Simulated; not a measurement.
# N8Be4Si4, PBE: a self-consistent calculation at fixed positions

Program: an electronic-structure code (development build), plane waves with its own PAW datasets. The cell matches entry 1535904 of the Crystallography Open Database, at 1.010 times its volume per atom.

## Input

Lengths are in Å, energies in eV and positions fractional. Keys for the starting density, mixing and convergence are left out.

```yaml
crystal:
  lattice:
    - [4.992874, 0.0, 0.0]
    - [0.0, 5.76533, 0.0]
    - [0.0, 0.0, 4.688907]
  atoms:
    - { symbol: "N", position: [0.083, 0.125, 0.376] }
    - { symbol: "N", position: [0.917, 0.875, 0.876] }
    - { symbol: "N", position: [0.417, 0.625, 0.876] }
    - { symbol: "N", position: [0.583, 0.375, 0.376] }
    - { symbol: Be, position: [0.083, 0.625, 0.0] }
    - { symbol: Be, position: [0.917, 0.375, 0.5] }
    - { symbol: Be, position: [0.417, 0.125, 0.5] }
    - { symbol: Be, position: [0.583, 0.875, 0.0] }
    - { symbol: "N", position: [0.083, 0.625, 0.376] }
    - { symbol: "N", position: [0.917, 0.375, 0.876] }
    - { symbol: "N", position: [0.417, 0.125, 0.876] }
    - { symbol: "N", position: [0.583, 0.875, 0.376] }
    - { symbol: Si, position: [0.083, 0.125, 0.0] }
    - { symbol: Si, position: [0.917, 0.875, 0.5] }
    - { symbol: Si, position: [0.417, 0.625, 0.5] }
    - { symbol: Si, position: [0.583, 0.375, 0.0] }
kpoints:
  mp_grid: { grid: [4, 3, 4], shift: [0.0, 0.5, 0.5] }
magnetization:
  spin_polarized: false
scf:
  occupations: { method: fermi_dirac }
  lower_state_search: "off"
hamiltonian:
  pseudopotentials: { kind: paw }
  xc: pbe
basis:
  ecutwfc: 420
```

## Result

- Free energy: -6005.4493 eV per cell, -375.3406 eV per atom (its zero depends on the PAW datasets)
- Energy extrapolated to zero smearing: -6005.4493 eV per cell
- Valence electrons: 64
- k-points at the start of the run: 12
- Spin: not polarised

Electrons near each atom are the smooth valence density's integral over a sphere (radii in Å: N 1.02, Be 1.31, Si 1.40). The spheres may overlap, only waves up to 11 Å⁻¹ are summed, and the values aren't ionic charges.

| Atom | Electrons |
|---|---|
| N 1 | 5.27 |
| N 2 | 5.27 |
| N 3 | 5.27 |
| N 4 | 5.27 |
| Be 5 | 3.35 |
| Be 6 | 3.35 |
| Be 7 | 3.35 |
| Be 8 | 3.35 |
| N 9 | 5.27 |
| N 10 | 5.27 |
| N 11 | 5.27 |
| N 12 | 5.27 |
| Si 13 | 5.50 |
| Si 14 | 5.50 |
| Si 15 | 5.50 |
| Si 16 | 5.50 |

Long-wave Fourier components of the smooth valence density, as its integral over the cell times exp(-iG·r), in electrons:

| h k l | d, Å | Re | Im |
|---|---|---|---|
| 1 1 0 | 3.774 | 1.80 | 0.00 |
| 1 -1 0 | 3.774 | 1.80 | 0.00 |
| 0 1 1 | 3.638 | 0.01 | -1.95 |
| 0 1 -1 | 3.638 | -0.01 | -1.95 |
| 1 1 1 | 2.940 | -0.04 | -0.55 |
| 1 1 -1 | 2.940 | 0.04 | -0.55 |
| 1 -1 1 | 2.940 | -0.04 | -0.55 |
| 1 -1 -1 | 2.940 | 0.04 | -0.55 |
| 1 2 0 | 2.497 | -13.7 | 0.00 |
| 1 -2 0 | 2.497 | 13.7 | 0.00 |
| 2 0 0 | 2.496 | 13.8 | 0.00 |
| 0 0 2 | 2.345 | 2.82 | 22.3 |
| 2 1 0 | 2.291 | -0.09 | 0.00 |
| 2 -1 0 | 2.291 | 0.09 | 0.00 |

This state isn't known to be the ground state.
